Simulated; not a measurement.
# Tl3S3As, PBE: a self-consistent calculation at fixed positions

Program: an electronic-structure code (development build), plane waves with its own PAW datasets. The cell is disordered. It was generated, and needn't be a real material.

## Input

Lengths are in Å, energies in eV and positions fractional. Keys for the starting density, mixing and convergence are left out.

```yaml
crystal:
  lattice:
    - [6.404748, -0.369182, 0.692084]
    - [0.812738, 5.527496, 0.143581]
    - [0.5997, -0.525538, 5.82162]
  atoms:
    - { symbol: Tl, position: [0.324643, 0.71357, 0.150004] }
    - { symbol: Tl, position: [0.271063, 0.417408, 0.647353] }
    - { symbol: Tl, position: [0.960886, 0.950612, 0.67778] }
    - { symbol: S, position: [0.77477, 0.495017, 0.466018] }
    - { symbol: S, position: [0.486507, 0.898902, 0.658748] }
    - { symbol: S, position: [0.112323, 0.233769, 0.139549] }
    - { symbol: As, position: [0.589129, 0.189754, 0.105714] }
kpoints:
  mp_grid: { grid: [3, 3, 3], shift: [0.0, 0.5, 0.5] }
magnetization:
  spin_polarized: false
scf:
  occupations: { method: fermi_dirac }
  lower_state_search: "off"
hamiltonian:
  pseudopotentials: { kind: paw }
  xc: pbe
basis:
  ecutwfc: 420
```

## Result

- Free energy: -41892.7381 eV per cell, -5984.6769 eV per atom (its zero depends on the PAW datasets)
- Energy extrapolated to zero smearing: -41892.6562 eV per cell
- Valence electrons: 72
- k-points at the start of the run: 14
- Spin: not polarised

Electrons near each atom are the smooth valence density's integral over a sphere (radii in Å: Tl 1.40, S 1.32, As 1.40). The spheres may overlap, only waves up to 11 Å⁻¹ are summed, and the values aren't ionic charges.

| Atom | Electrons |
|---|---|
| Tl 1 | 11.16 |
| Tl 2 | 11.17 |
| Tl 3 | 11.15 |
| S 4 | 4.92 |
| S 5 | 5.01 |
| S 6 | 4.99 |
| As 7 | 13.48 |

Long-wave Fourier components of the smooth valence density, as its integral over the cell times exp(-iG·r), in electrons:

| h k l | d, Å | Re | Im |
|---|---|---|---|
| 1 0 0 | 6.271 | -7.57 | -9.54 |
| 0 0 1 | 5.728 | 1.30 | 0.63 |
| 0 1 0 | 5.553 | 2.88 | -5.95 |
| 1 0 1 | 4.780 | -8.82 | 10.3 |
| 1 1 0 | 4.388 | 9.74 | 13.1 |
| 0 1 -1 | 4.132 | 8.88 | -9.18 |
| 1 -1 0 | 3.959 | -3.20 | 6.05 |
| 0 1 1 | 3.856 | 1.95 | -2.12 |
| 1 0 -1 | 3.833 | -11.3 | -10.7 |
| 1 1 1 | 3.661 | -0.10 | -0.77 |
| 1 -1 1 | 3.586 | -18.3 | 15.6 |
| 1 1 -1 | 3.329 | 10.4 | 7.48 |
| 2 0 0 | 3.136 | 0.04 | 0.40 |
| 2 0 1 | 3.045 | -3.93 | -5.86 |

This state isn't known to be the ground state.
